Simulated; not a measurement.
# Os2Au6, PBE: a self-consistent calculation at fixed positions

Program: an electronic-structure code (development build), plane waves with its own PAW datasets. The cell is a known structure type with other elements put in, then strained and with its atoms displaced. It was generated, and needn't be a real material.

## Input

Lengths are in Å, energies in eV and positions fractional. Keys for the starting density, mixing and convergence are left out.

```yaml
crystal:
  lattice:
    - [5.627773, -0.14507, -0.059647]
    - [-0.119549, 4.661388, -0.121498]
    - [-0.05064, -0.125172, 4.554309]
  atoms:
    - { symbol: Os, position: [0.981424, 0.991353, 0.64822] }
    - { symbol: Os, position: [0.473247, 0.493415, 0.340445] }
    - { symbol: Au, position: [0.252622, 0.979017, 0.168979] }
    - { symbol: Au, position: [0.754896, 0.997227, 0.18655] }
    - { symbol: Au, position: [0.74992, 0.487007, 0.828768] }
    - { symbol: Au, position: [0.256724, 0.511643, 0.853724] }
    - { symbol: Au, position: [0.000392, 0.514906, 0.348674] }
    - { symbol: Au, position: [0.495053, 0.000851, 0.646488] }
kpoints:
  mp_grid: { grid: [3, 4, 4], shift: [0.0, 0.5, 0.5] }
magnetization:
  spin_polarized: false
scf:
  occupations: { method: fermi_dirac }
  lower_state_search: "off"
hamiltonian:
  pseudopotentials: { kind: paw }
  xc: pbe
basis:
  ecutwfc: 420
```

## Result

- Free energy: -101656.9918 eV per cell, -12707.1240 eV per atom (its zero depends on the PAW datasets)
- Energy extrapolated to zero smearing: -101656.8298 eV per cell
- Valence electrons: 146
- k-points at the start of the run: 24
- Spin: not polarised

Electrons near each atom are the smooth valence density's integral over a sphere (radii in Å: Os 1.40, Au 1.40). The spheres may overlap, only waves up to 11 Å⁻¹ are summed, and the values aren't ionic charges.

| Atom | Electrons |
|---|---|
| Os 1 | 14.98 |
| Os 2 | 14.97 |
| Au 3 | 18.29 |
| Au 4 | 18.25 |
| Au 5 | 18.17 |
| Au 6 | 18.27 |
| Au 7 | 18.27 |
| Au 8 | 18.26 |

Long-wave Fourier components of the smooth valence density, as its integral over the cell times exp(-iG·r), in electrons:

| h k l | d, Å | Re | Im |
|---|---|---|---|
| 1 0 0 | 5.621 | -0.36 | -1.21 |
| 0 1 0 | 4.652 | 0.01 | 3.66 |
| 0 0 1 | 4.549 | -2.32 | -2.58 |
| 1 -1 0 | 3.679 | -8.40 | 0.48 |
| 1 0 -1 | 3.578 | 2.07 | 2.27 |
| 1 0 1 | 3.495 | -3.28 | -7.37 |
| 1 1 0 | 3.495 | -1.46 | 4.92 |
| 0 1 -1 | 3.344 | -5.66 | 7.30 |
| 0 1 1 | 3.167 | -1.45 | -6.71 |
| 1 -1 1 | 2.900 | 3.84 | 0.07 |
| 1 1 -1 | 2.849 | 2.49 | -2.36 |
| 1 -1 -1 | 2.823 | 0.70 | 0.61 |
| 2 0 0 | 2.811 | -5.82 | 7.37 |
| 1 1 1 | 2.700 | 8.15 | -1.41 |

This state isn't known to be the ground state.
